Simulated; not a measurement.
# KCdO6N3, r2SCAN: a self-consistent calculation at fixed positions

Program: an electronic-structure code (development build), plane waves with its own PAW datasets. The cell matches entry 1531098 of the Crystallography Open Database, at 1.049 times its volume per atom.

## Input

Lengths are in Å, energies in eV and positions fractional. Keys for the starting density, mixing and convergence are left out.

```yaml
crystal:
  lattice:
    - [3.855397, 2.225915, 3.091786]
    - [-3.855397, 2.225915, 3.091786]
    - [0.0, -4.451831, 3.091786]
  atoms:
    - { symbol: K, position: [0.6396, 0.6395, 0.6396] }
    - { symbol: Cd, position: [0.1096, 0.1095, 0.1096] }
    - { symbol: O, position: [0.9275, 0.1641, 0.6814] }
    - { symbol: O, position: [0.6814, 0.9275, 0.1641] }
    - { symbol: O, position: [0.1641, 0.6814, 0.9275] }
    - { symbol: "N", position: [0.1245, 0.1745, 0.5631] }
    - { symbol: "N", position: [0.5631, 0.1245, 0.1745] }
    - { symbol: "N", position: [0.1745, 0.5631, 0.1245] }
    - { symbol: O, position: [0.3232, 0.1657, 0.6846] }
    - { symbol: O, position: [0.6846, 0.3232, 0.1657] }
    - { symbol: O, position: [0.1657, 0.6846, 0.3232] }
kpoints:
  mp_grid: { grid: [4, 4, 4], shift: [0.5, 0.5, 0.5] }
magnetization:
  spin_polarized: false
scf:
  occupations: { method: fermi_dirac, width: 0.0309 }
  lower_state_search: "off"
hamiltonian:
  pseudopotentials: { kind: paw }
  xc: r2scan
basis:
  ecutwfc: 500
```

## Result

- Free energy: -14368.5496 eV per cell, -1306.2318 eV per atom (its zero depends on the PAW datasets)
- Energy extrapolated to zero smearing: -14368.5496 eV per cell
- Valence electrons: 80
- k-points at the start of the run: 32
- Spin: not polarised

Electrons near each atom are the smooth valence density's integral over a sphere (radii in Å: K 1.40, Cd 1.40, O 0.95, N 1.02). The spheres may overlap, only waves up to 11 Å⁻¹ are summed, and the values aren't ionic charges.

| Atom | Electrons |
|---|---|
| K 1 | 7.77 |
| Cd 2 | 18.48 |
| O 3 | 5.96 |
| O 4 | 5.96 |
| O 5 | 5.96 |
| N 6 | 5.99 |
| N 7 | 5.99 |
| N 8 | 5.99 |
| O 9 | 5.94 |
| O 10 | 5.94 |
| O 11 | 5.94 |

Long-wave Fourier components of the smooth valence density, as its integral over the cell times exp(-iG·r), in electrons:

| h k l | d, Å | Re | Im |
|---|---|---|---|
| 0 0 1 | 5.419 | 13.4 | -12.6 |
| 0 1 0 | 5.419 | 13.4 | -12.6 |
| 1 0 0 | 5.419 | 13.4 | -12.6 |
| 0 1 -1 | 3.855 | 9.02 | 2.98 |
| 1 0 -1 | 3.855 | 9.02 | -2.97 |
| 1 -1 0 | 3.855 | 9.02 | 2.95 |
| 1 1 0 | 3.809 | 5.00 | -9.52 |
| 0 1 1 | 3.809 | 5.00 | -9.52 |
| 1 0 1 | 3.809 | 4.99 | -9.52 |
| 1 1 -1 | 3.142 | -2.98 | 7.54 |
| 1 -1 1 | 3.142 | -2.99 | 7.53 |
| 1 -1 -1 | 3.142 | -2.98 | -7.54 |
| 1 1 1 | 3.092 | 11.9 | -0.86 |
| 0 0 2 | 2.710 | -7.37 | -30.5 |

This state isn't known to be the ground state.
